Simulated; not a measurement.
# EuReO6Ba2, RPBE: a self-consistent calculation at fixed positions

Program: an electronic-structure code (development build), plane waves with its own PAW datasets. The cell is strained, with displaced atoms. It was generated, and needn't be a real material.

## Input

Lengths are in Å, energies in eV and positions fractional. Keys for the starting density, mixing and convergence are left out.

```yaml
crystal:
  lattice:
    - [-0.012318, 4.156317, 4.187091]
    - [4.253917, 0.023131, 4.151643]
    - [4.323392, 4.190343, -0.046344]
  atoms:
    - { symbol: Eu, position: [0.482168, 0.494551, 0.545011] }
    - { symbol: Re, position: [0.012602, 0.989654, 0.989287] }
    - { symbol: O, position: [0.78854, 0.231957, 0.229031] }
    - { symbol: O, position: [0.194856, 0.760798, 0.253894] }
    - { symbol: O, position: [0.212311, 0.809569, 0.709762] }
    - { symbol: O, position: [0.708097, 0.243498, 0.806496] }
    - { symbol: O, position: [0.188128, 0.268622, 0.788796] }
    - { symbol: O, position: [0.760116, 0.764768, 0.253445] }
    - { symbol: Ba, position: [0.2779, 0.222504, 0.265642] }
    - { symbol: Ba, position: [0.712216, 0.755803, 0.741153] }
kpoints:
  mp_grid: { grid: [4, 4, 4], shift: [0.5, 0.5, 0.5] }
magnetization:
  spin_polarized: false
scf:
  occupations: { method: fermi_dirac }
  lower_state_search: "off"
hamiltonian:
  pseudopotentials: { kind: paw }
  xc: rpbe
basis:
  ecutwfc: 420
```

## Result

- Free energy: -34993.9075 eV per cell, -3499.3908 eV per atom (its zero depends on the PAW datasets)
- Energy extrapolated to zero smearing: -34993.5166 eV per cell
- Valence electrons: 88
- k-points at the start of the run: 32
- Spin: not polarised

Electrons near each atom are the smooth valence density's integral over a sphere (radii in Å: Eu 1.40, Re 1.40, O 0.95, Ba 1.40). The spheres may overlap, only waves up to 11 Å⁻¹ are summed, and the values aren't ionic charges.

| Atom | Electrons |
|---|---|
| Eu 1 | 15.23 |
| Re 2 | 14.25 |
| O 3 | 5.64 |
| O 4 | 5.72 |
| O 5 | 5.75 |
| O 6 | 5.76 |
| O 7 | 5.74 |
| O 8 | 5.69 |
| Ba 9 | 7.42 |
| Ba 10 | 7.39 |

Long-wave Fourier components of the smooth valence density, as the integral over the cell of the density times exp(-iG·r), in electrons:

| h k l | d, Å | Re | Im |
|---|---|---|---|
| 0 0 1 | 4.924 | 0.07 | 3.74 |
| 1 0 0 | 4.872 | 1.13 | -1.83 |
| 1 1 1 | 4.854 | 2.73 | 2.61 |
| 0 1 0 | 4.819 | 2.60 | -0.02 |
| 0 1 1 | 4.294 | 21.5 | -7.46 |
| 1 1 0 | 4.192 | 22.0 | 1.57 |
| 1 0 1 | 4.162 | 22.2 | -1.28 |
| 1 0 -1 | 3.029 | 14.8 | 6.48 |
| 1 1 2 | 3.009 | 15.1 | -5.96 |
| 1 2 1 | 2.971 | 15.4 | 3.98 |
| 1 -1 0 | 2.968 | 15.8 | -2.17 |
| 0 1 -1 | 2.957 | 14.1 | -0.97 |
| 2 1 1 | 2.950 | 15.5 | -3.54 |
| 0 1 2 | 2.600 | 2.59 | 3.96 |

This state isn't known to be the ground state. Spin polarisation was switched off, and a magnetic state may lie much lower.
